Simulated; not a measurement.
# B2Rh6Ho2, a composed functional: a self-consistent calculation at fixed positions

Program: an electronic-structure code (development build), plane waves with its own PAW datasets. The cell is strained, with displaced atoms. It was generated, and needn't be a real material.

## Input

Lengths are in Å, energies in eV and positions fractional. Keys for the starting density, mixing and convergence are left out.

```yaml
crystal:
  lattice:
    - [8.465861, 0.101078, 0.139839]
    - [0.050539, 4.185658, 0.02462]
    - [0.069919, 0.02462, 4.154727]
  atoms:
    - { symbol: B, position: [0.254964, 0.491614, 0.498272] }
    - { symbol: B, position: [0.747263, 0.511879, 0.505032] }
    - { symbol: Rh, position: [0.002534, 0.503706, 0.51056] }
    - { symbol: Rh, position: [0.499439, 0.505163, 0.511625] }
    - { symbol: Rh, position: [0.251756, 0.007626, 0.502059] }
    - { symbol: Rh, position: [0.751344, 0.012063, 0.529677] }
    - { symbol: Rh, position: [0.254085, 0.489098, 0.007617] }
    - { symbol: Rh, position: [0.742032, 0.491661, 0.981043] }
    - { symbol: Ho, position: [0.999471, 0.998415, 8.9e-05] }
    - { symbol: Ho, position: [0.496877, 0.007069, 0.991483] }
kpoints:
  mp_grid: { grid: [2, 4, 4], shift: [0.0, 0.0, 0.5] }
magnetization:
  spin_polarized: false
scf:
  occupations: { method: fermi_dirac, width: 0.0669 }
  lower_state_search: "off"
hamiltonian:
  pseudopotentials: { kind: paw }
  xc: { exchange: { slater: 0.49, rpw86: 0.51 }, correlation: lyp }
basis:
  ecutwfc: 420
```

## Result

- Free energy: -60722.5436 eV per cell, -6072.2544 eV per atom (its zero depends on the PAW datasets)
- Energy extrapolated to zero smearing: -60722.0342 eV per cell
- Valence electrons: 150
- k-points at the start of the run: 16
- Spin: not polarised

Electrons near each atom are the smooth valence density's integral over a sphere (radii in Å: B 1.15, Rh 1.40, Ho 1.40). The spheres may overlap, only waves up to 11 Å⁻¹ are summed, and the values aren't ionic charges.

| Atom | Electrons |
|---|---|
| B 1 | 3.47 |
| B 2 | 3.44 |
| Rh 3 | 16.39 |
| Rh 4 | 16.48 |
| Rh 5 | 16.47 |
| Rh 6 | 16.47 |
| Rh 7 | 16.49 |
| Rh 8 | 16.50 |
| Ho 9 | 19.06 |
| Ho 10 | 19.11 |

Long-wave Fourier components of the smooth valence density, as its integral over the cell times exp(-iG·r), in electrons:

| h k l | d, Å | Re | Im |
|---|---|---|---|
| 1 0 0 | 8.460 | -1.38 | -0.64 |
| 2 0 0 | 4.230 | 2.21 | 0.35 |
| 0 1 0 | 4.185 | 2.15 | -3.04 |
| 0 0 1 | 4.153 | 2.34 | 6.32 |
| 1 1 0 | 3.787 | 0.91 | 0.76 |
| 1 0 1 | 3.778 | -5.15 | -0.85 |
| 1 -1 0 | 3.716 | 1.11 | -0.81 |
| 1 0 -1 | 3.680 | 3.46 | 1.07 |
| 2 0 1 | 3.014 | 8.52 | -0.78 |
| 2 1 0 | 3.011 | 8.36 | 4.53 |
| 0 1 1 | 2.964 | 8.76 | -0.50 |
| 2 -1 0 | 2.940 | 8.13 | -0.92 |
| 0 1 -1 | 2.931 | 8.35 | -1.59 |
| 2 0 -1 | 2.916 | 8.11 | 0.60 |

This state isn't known to be the ground state.
